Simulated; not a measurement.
# Mn3O8Ca2, RPBE +U: a self-consistent calculation at fixed positions

Program: an electronic-structure code (development build), plane waves with its own PAW datasets. The cell is strained, with displaced atoms. It was generated, and needn't be a real material.

## Input

Lengths are in Å, energies in eV and positions fractional. Keys for the starting density, mixing and convergence are left out.

```yaml
crystal:
  lattice:
    - [0.004281, 5.995272, -0.003778]
    - [5.649677, -2.993607, 0.001732]
    - [1.712365, 0.004224, -4.766228]
  atoms:
    - { symbol: Mn, position: [0.255056, 0.005634, 0.997833] }
    - { symbol: Mn, position: [0.747664, 0.00268, 0.995541] }
    - { symbol: O, position: [0.603152, 0.200123, 0.040577] }
    - { symbol: O, position: [0.398392, 0.794501, 0.959897] }
    - { symbol: Ca, position: [0.719197, 0.450934, 0.32698] }
    - { symbol: Ca, position: [0.269486, 0.549594, 0.669883] }
    - { symbol: Mn, position: [0.998287, 0.004356, 0.503768] }
    - { symbol: O, position: [0.324352, 0.205815, 0.602616] }
    - { symbol: O, position: [0.114568, 0.792271, 0.384907] }
    - { symbol: O, position: [0.682234, 0.806736, 0.382241] }
    - { symbol: O, position: [0.872728, 0.191192, 0.606807] }
    - { symbol: O, position: [0.097486, 0.197487, 0.10091] }
    - { symbol: O, position: [0.907399, 0.812257, 0.905047] }
kpoints:
  mp_grid: { grid: [4, 4, 4], shift: [0.0, 0.5, 0.0] }
magnetization:
  spin_polarized: false
scf:
  occupations: { method: methfessel_paxton, width: 0.038 }
  lower_state_search: "off"
hamiltonian:
  pseudopotentials: { kind: paw }
  xc: rpbe
  hubbard:
    projectors: all-electron-ortho-atomic
    sites: [{ species: Mn, l: d, u_eff: 2.76 }]
basis:
  ecutwfc: 420
```

## Result

- Free energy: -19902.0536 eV per cell, -1530.9272 eV per atom (its zero depends on the PAW datasets)
- Energy extrapolated to zero smearing: -19902.0535 eV per cell
- Valence electrons: 113
- k-points at the start of the run: 32
- Spin: not polarised

Electrons near each atom are the smooth valence density's integral over a sphere (radii in Å: Mn 1.40, O 0.95, Ca 1.40). The spheres may overlap, only waves up to 11 Å⁻¹ are summed, and the values aren't ionic charges.

| Atom | Electrons |
|---|---|
| Mn 1 | 15.34 |
| Mn 2 | 15.53 |
| O 3 | 5.65 |
| O 4 | 5.62 |
| Ca 5 | 8.53 |
| Ca 6 | 8.51 |
| Mn 7 | 15.52 |
| O 8 | 5.68 |
| O 9 | 5.66 |
| O 10 | 5.67 |
| O 11 | 5.70 |
| O 12 | 5.67 |
| O 13 | 5.69 |

Eigenvalues of the Hubbard occupation matrices (for one spin):

- Mn 1 3d: 0.22 0.33 0.40 0.69 0.97
- Mn 2 3d: 0.25 0.34 0.41 0.65 0.97
- Mn 7 3d: 0.21 0.33 0.37 0.74 0.98

Long-wave Fourier components of the smooth valence density, as its integral over the cell times exp(-iG·r), in electrons:

| h k l | d, Å | Re | Im |
|---|---|---|---|
| 0 1 0 | 5.319 | 37.9 | -1.00 |
| 1 0 0 | 5.225 | 13.3 | 0.34 |
| 1 -1 0 | 5.221 | 13.5 | 0.92 |
| 0 0 1 | 4.766 | 8.11 | -0.07 |
| 0 1 1 | 4.356 | 20.4 | 0.99 |
| 1 0 1 | 3.857 | -3.25 | 0.20 |
| 1 -1 -1 | 3.850 | -2.98 | -0.16 |
| 1 -1 1 | 3.262 | -23.6 | -0.53 |
| 1 0 -1 | 3.260 | -23.3 | -0.38 |
| 0 1 -1 | 3.071 | 15.4 | -0.59 |
| 1 1 0 | 3.053 | 14.7 | 1.45 |
| 1 -2 0 | 3.051 | 15.0 | 1.72 |
| 1 1 1 | 2.999 | -21.2 | -0.08 |
| 2 -1 0 | 2.998 | 2.38 | 0.68 |

This state isn't known to be the ground state.
